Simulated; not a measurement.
# YCl6LiCs2, r2SCAN0: a self-consistent calculation at fixed positions

Program: an electronic-structure code (development build), plane waves with its own PAW datasets. The cell matches entry 4344486 of the Crystallography Open Database, at 0.997 times its volume per atom.

## Input

Lengths are in Å, energies in eV and positions fractional. Keys for the starting density, mixing and convergence are left out.

```yaml
crystal:
  lattice:
    - [0.0, 5.238269, 5.238269]
    - [5.238269, 0.0, 5.238269]
    - [5.238269, 5.238269, 0.0]
  atoms:
    - { symbol: "Y", position: [0.0, 0.0, 0.0] }
    - { symbol: Cl, position: [0.74954, 0.25046, 0.25046] }
    - { symbol: Cl, position: [0.25046, 0.74954, 0.25046] }
    - { symbol: Cl, position: [0.25046, 0.74954, 0.74954] }
    - { symbol: Cl, position: [0.74954, 0.25046, 0.74954] }
    - { symbol: Cl, position: [0.25046, 0.25046, 0.74954] }
    - { symbol: Cl, position: [0.74954, 0.74954, 0.25046] }
    - { symbol: Li, position: [0.5, 0.5, 0.5] }
    - { symbol: Cs, position: [0.25, 0.25, 0.25] }
    - { symbol: Cs, position: [0.75, 0.75, 0.75] }
kpoints:
  mp_grid: { grid: [2, 2, 2], shift: [0, 0, 0] }
magnetization:
  spin_polarized: false
scf:
  occupations: { method: fermi_dirac }
hamiltonian:
  pseudopotentials: { kind: paw }
  xc: r2scan0
basis:
  ecutwfc: 500
```

## Result

The hybrid ran on the mesh above. Its free energy and density were then corrected to a 3×3×3 mesh, by adding the change that an r2SCAN run showed between the two meshes.

- Free energy: -21961.8346 eV per cell, -2196.1835 eV per atom (its zero depends on the PAW datasets)
- Valence electrons: 74
- k-points at the start of the run: 3
- Spin: not polarised

Electrons near each atom are the smooth valence density's integral over a sphere (radii in Å: Y 1.40, Cl 1.28, Li 1.40, Cs 1.40). The spheres may overlap, only waves up to 11 Å⁻¹ are summed, and the values aren't ionic charges.

| Atom | Electrons |
|---|---|
| Y 1 | 8.76 |
| Cl 2 | 6.27 |
| Cl 3 | 6.27 |
| Cl 4 | 6.27 |
| Cl 5 | 6.27 |
| Cl 6 | 6.27 |
| Cl 7 | 6.27 |
| Li 8 | 2.49 |
| Cs 9 | 6.67 |
| Cs 10 | 6.67 |

Long-wave Fourier components of the smooth valence density, as its integral over the cell times exp(-iG·r), in electrons:

| h k l | d, Å | Re | Im |
|---|---|---|---|
| 0 0 1 | 6.049 | 6.06 | 0.00 |
| 0 1 0 | 6.049 | 6.06 | 0.00 |
| 1 0 0 | 6.049 | 6.06 | 0.00 |
| 1 1 1 | 6.049 | 6.06 | 0.00 |
| 0 1 1 | 5.238 | 9.68 | 0.00 |
| 1 0 1 | 5.238 | 9.68 | 0.00 |
| 1 1 0 | 5.238 | 9.68 | 0.00 |
| 0 1 -1 | 3.704 | 7.62 | 0.00 |
| 1 0 -1 | 3.704 | 7.62 | 0.00 |
| 1 1 2 | 3.704 | 7.62 | 0.00 |
| 1 -1 0 | 3.704 | 7.62 | 0.00 |
| 1 2 1 | 3.704 | 7.62 | 0.00 |
| 2 1 1 | 3.704 | 7.62 | 0.00 |
| 1 1 -1 | 3.159 | 3.65 | 0.00 |

This state isn't known to be the ground state.
